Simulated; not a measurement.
# Ca2Au2Bi2, a composed functional: a self-consistent calculation at fixed positions

Program: an electronic-structure code (development build), plane waves with its own PAW datasets. The cell is disordered. It was generated, and needn't be a real material.

## Input

Lengths are in Å, energies in eV and positions fractional. Keys for the starting density, mixing and convergence are left out.

```yaml
crystal:
  lattice:
    - [5.284763, 1.13984, -0.239827]
    - [0.046975, 6.506413, 1.400183]
    - [0.278323, 0.556843, 5.128726]
  atoms:
    - { symbol: Ca, position: [0.533981, 0.588466, 0.497205] }
    - { symbol: Ca, position: [0.96858, 0.890217, 0.328194] }
    - { symbol: Au, position: [0.476937, 0.036281, 0.597676] }
    - { symbol: Au, position: [0.420335, 0.235829, 0.019124] }
    - { symbol: Bi, position: [0.953537, 0.173427, 0.717646] }
    - { symbol: Bi, position: [0.907131, 0.484926, 0.042082] }
kpoints:
  mp_grid: { grid: [4, 3, 4], shift: [0.5, 0.0, 0.0] }
magnetization:
  spin_polarized: false
scf:
  occupations: { method: fermi_dirac }
  lower_state_search: "off"
hamiltonian:
  pseudopotentials: { kind: paw }
  xc: { exchange: { pbe: 0.7, rpw86: 0.3 }, correlation: pbesol }
basis:
  ecutwfc: 420
```

## Result

- Free energy: -54908.7395 eV per cell, -9151.4566 eV per atom (its zero depends on the PAW datasets)
- Energy extrapolated to zero smearing: -54908.6798 eV per cell
- Valence electrons: 88
- k-points at the start of the run: 24
- Spin: not polarised

Electrons near each atom are the smooth valence density's integral over a sphere (radii in Å: Ca 1.40, Au 1.40, Bi 1.40). The spheres may overlap, only waves up to 11 Å⁻¹ are summed, and the values aren't ionic charges.

| Atom | Electrons |
|---|---|
| Ca 1 | 8.46 |
| Ca 2 | 8.45 |
| Au 3 | 17.81 |
| Au 4 | 17.78 |
| Bi 5 | 12.92 |
| Bi 6 | 12.87 |

Long-wave Fourier components of the smooth valence density, as the integral over the cell of the density times exp(-iG·r), in electrons:

| h k l | d, Å | Re | Im |
|---|---|---|---|
| 0 1 0 | 6.185 | 10.6 | -23.3 |
| 1 0 0 | 5.295 | -8.82 | 3.22 |
| 0 0 1 | 4.901 | 0.41 | 8.67 |
| 0 1 1 | 4.613 | -5.44 | -5.99 |
| 1 1 0 | 4.502 | -14.7 | -0.29 |
| 1 1 1 | 3.704 | -1.26 | 6.15 |
| 1 -1 0 | 3.669 | -2.07 | -13.5 |
| 1 0 -1 | 3.662 | 8.13 | 2.52 |
| 1 0 1 | 3.535 | 8.29 | -7.28 |
| 0 1 -1 | 3.360 | -26.4 | -23.8 |
| 1 -1 -1 | 3.289 | 9.46 | -5.54 |
| 0 2 0 | 3.092 | 6.11 | -11.9 |
| 0 2 1 | 3.091 | -0.45 | 7.30 |
| 1 1 -1 | 3.028 | -18.3 | 9.30 |

This state isn't known to be the ground state.
